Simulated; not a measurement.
# CsSbF6, HSE06: a self-consistent calculation at fixed positions

Program: an electronic-structure code (development build), plane waves with its own PAW datasets. The cell is strained, with displaced atoms. It was generated, and needn't be a real material.

## Input

Lengths are in Å, energies in eV and positions fractional. Keys for the starting density, mixing and convergence are left out.

```yaml
crystal:
  lattice:
    - [3.939407, 2.272365, 2.743314]
    - [-3.941882, 2.276539, 2.743409]
    - [0.002377, -4.551702, 2.74568]
  atoms:
    - { symbol: Cs, position: [0.517753, 0.506126, 0.489931] }
    - { symbol: Sb, position: [0.979193, 0.996298, 0.013046] }
    - { symbol: F, position: [0.197121, 0.288465, 0.934955] }
    - { symbol: F, position: [0.911488, 0.226603, 0.296514] }
    - { symbol: F, position: [0.292644, 0.909691, 0.19216] }
    - { symbol: F, position: [0.774949, 0.743668, 0.083551] }
    - { symbol: F, position: [0.109028, 0.811721, 0.724807] }
    - { symbol: F, position: [0.723443, 0.085369, 0.821731] }
kpoints:
  mp_grid: { grid: [2, 2, 2], shift: [0, 0, 0] }
magnetization:
  spin_polarized: false
scf:
  occupations: { method: fermi_dirac }
hamiltonian:
  pseudopotentials: { kind: paw }
  xc: hse06
basis:
  ecutwfc: 420
```

## Result

The hybrid ran on the mesh above. Its free energy and density were then corrected to a 4×4×4 mesh, by adding the change that a PBE run showed between the two meshes.

- Free energy: -17016.3289 eV per cell, -2127.0411 eV per atom (its zero depends on the PAW datasets)
- Valence electrons: 66
- k-points at the start of the run: 8
- Spin: not polarised

Electrons near each atom are the smooth valence density's integral over a sphere (radii in Å: Cs 1.40, Sb 1.40, F 0.96). The spheres may overlap, only waves up to 11 Å⁻¹ are summed, and the values aren't ionic charges.

| Atom | Electrons |
|---|---|
| Cs 1 | 6.70 |
| Sb 2 | 14.79 |
| F 3 | 6.76 |
| F 4 | 6.77 |
| F 5 | 6.75 |
| F 6 | 6.88 |
| F 7 | 6.75 |
| F 8 | 6.87 |

Long-wave Fourier components of the smooth valence density, as its integral over the cell times exp(-iG·r), in electrons:

| h k l | d, Å | Re | Im |
|---|---|---|---|
| 0 0 1 | 5.256 | 19.6 | -2.01 |
| 0 1 0 | 5.255 | 18.5 | 0.39 |
| 1 0 0 | 5.252 | 16.7 | 1.78 |
| 0 1 -1 | 3.943 | 16.9 | 0.18 |
| 1 -1 0 | 3.941 | 13.2 | 3.22 |
| 1 0 -1 | 3.939 | 12.6 | 0.78 |
| 1 0 1 | 3.526 | 14.3 | 0.97 |
| 0 1 1 | 3.525 | 15.4 | 0.83 |
| 1 1 0 | 3.524 | 14.6 | -0.83 |
| 1 -1 1 | 3.154 | 13.7 | 2.32 |
| 1 1 -1 | 3.152 | 11.1 | 1.85 |
| 1 -1 -1 | 3.152 | 11.3 | 3.62 |
| 1 1 1 | 2.744 | -18.8 | 4.09 |
| 0 0 2 | 2.628 | -0.13 | 0.13 |

This state isn't known to be the ground state.
